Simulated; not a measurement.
# BaTiO6C2, a composed functional: a self-consistent calculation at fixed positions

Program: an electronic-structure code (development build), plane waves with its own PAW datasets. The cell is a known structure type with other elements put in, at an estimated volume. It was generated, and needn't be a real material.

## Input

Lengths are in Å, energies in eV and positions fractional. Keys for the starting density, mixing and convergence are left out.

```yaml
crystal:
  lattice:
    - [5.08087299, 0.0, 0.0]
    - [-2.5404365, 4.40016795, 0.0]
    - [0.0, -2.93344226, 5.65552447]
  atoms:
    - { symbol: Ba, position: [0.5, 0.0, 0.5] }
    - { symbol: Ti, position: [0.0, 0.0, 0.0] }
    - { symbol: O, position: [0.1113, 0.22256, 0.77289] }
    - { symbol: O, position: [0.55033, 0.66163, 0.77289] }
    - { symbol: O, position: [0.11126, 0.66159, 0.77289] }
    - { symbol: O, position: [0.44967, 0.33841, 0.22711] }
    - { symbol: O, position: [0.88874, 0.77744, 0.22711] }
    - { symbol: O, position: [0.8887, 0.33837, 0.22711] }
    - { symbol: C, position: [0.26075, 0.5215, 0.78225] }
    - { symbol: C, position: [0.73925, 0.4785, 0.21775] }
kpoints:
  mp_grid: { grid: [4, 5, 3], shift: [0.5, 0.0, 0.0] }
magnetization:
  spin_polarized: false
scf:
  occupations: { method: methfessel_paxton, width: 0.0598 }
  lower_state_search: "off"
hamiltonian:
  pseudopotentials: { kind: paw }
  xc:
    exchange: { pbe: { weight: 1.0, kappa: 0.837, mu: 0.1317 } }
    correlation: { pbe: { weight: 1.0, beta: 0.0434 } }
basis:
  ecutwfc: 420
```

## Result

- Free energy: -12220.3461 eV per cell, -1222.0346 eV per atom (its zero depends on the PAW datasets)
- Energy extrapolated to zero smearing: -12220.3464 eV per cell
- Valence electrons: 66
- k-points at the start of the run: 30
- Spin: not polarised

Electrons near each atom are the smooth valence density's integral over a sphere (radii in Å: Ba 1.40, Ti 1.40, O 0.95, C 1.06). The spheres may overlap, only waves up to 11 Å⁻¹ are summed, and the values aren't ionic charges.

| Atom | Electrons |
|---|---|
| Ba 1 | 7.31 |
| Ti 2 | 11.25 |
| O 3 | 5.96 |
| O 4 | 5.96 |
| O 5 | 5.96 |
| O 6 | 5.96 |
| O 7 | 5.96 |
| O 8 | 5.96 |
| C 9 | 5.97 |
| C 10 | 5.97 |

Long-wave Fourier components of the smooth valence density, as its integral over the cell times exp(-iG·r), in electrons:

| h k l | d, Å | Re | Im |
|---|---|---|---|
| 0 0 1 | 5.655 | 9.15 | 0.00 |
| 1 0 0 | 4.259 | 9.24 | 0.00 |
| 1 -1 0 | 4.259 | 9.24 | 0.00 |
| 0 1 -1 | 4.259 | 9.24 | 0.00 |
| 1 -1 1 | 3.906 | -0.36 | 0.00 |
| 1 0 -1 | 3.906 | -0.36 | 0.00 |
| 0 1 0 | 3.906 | -0.36 | 0.00 |
| 1 -1 -1 | 3.054 | 24.4 | 0.00 |
| 0 1 -2 | 3.054 | 24.4 | 0.00 |
| 1 0 1 | 3.054 | 24.4 | 0.00 |
| 0 0 2 | 2.828 | -18.2 | 0.00 |
| 1 0 -2 | 2.687 | -4.16 | 0.00 |
| 1 -1 2 | 2.687 | -4.17 | 0.00 |
| 0 1 1 | 2.687 | -4.16 | 0.00 |

This state isn't known to be the ground state.
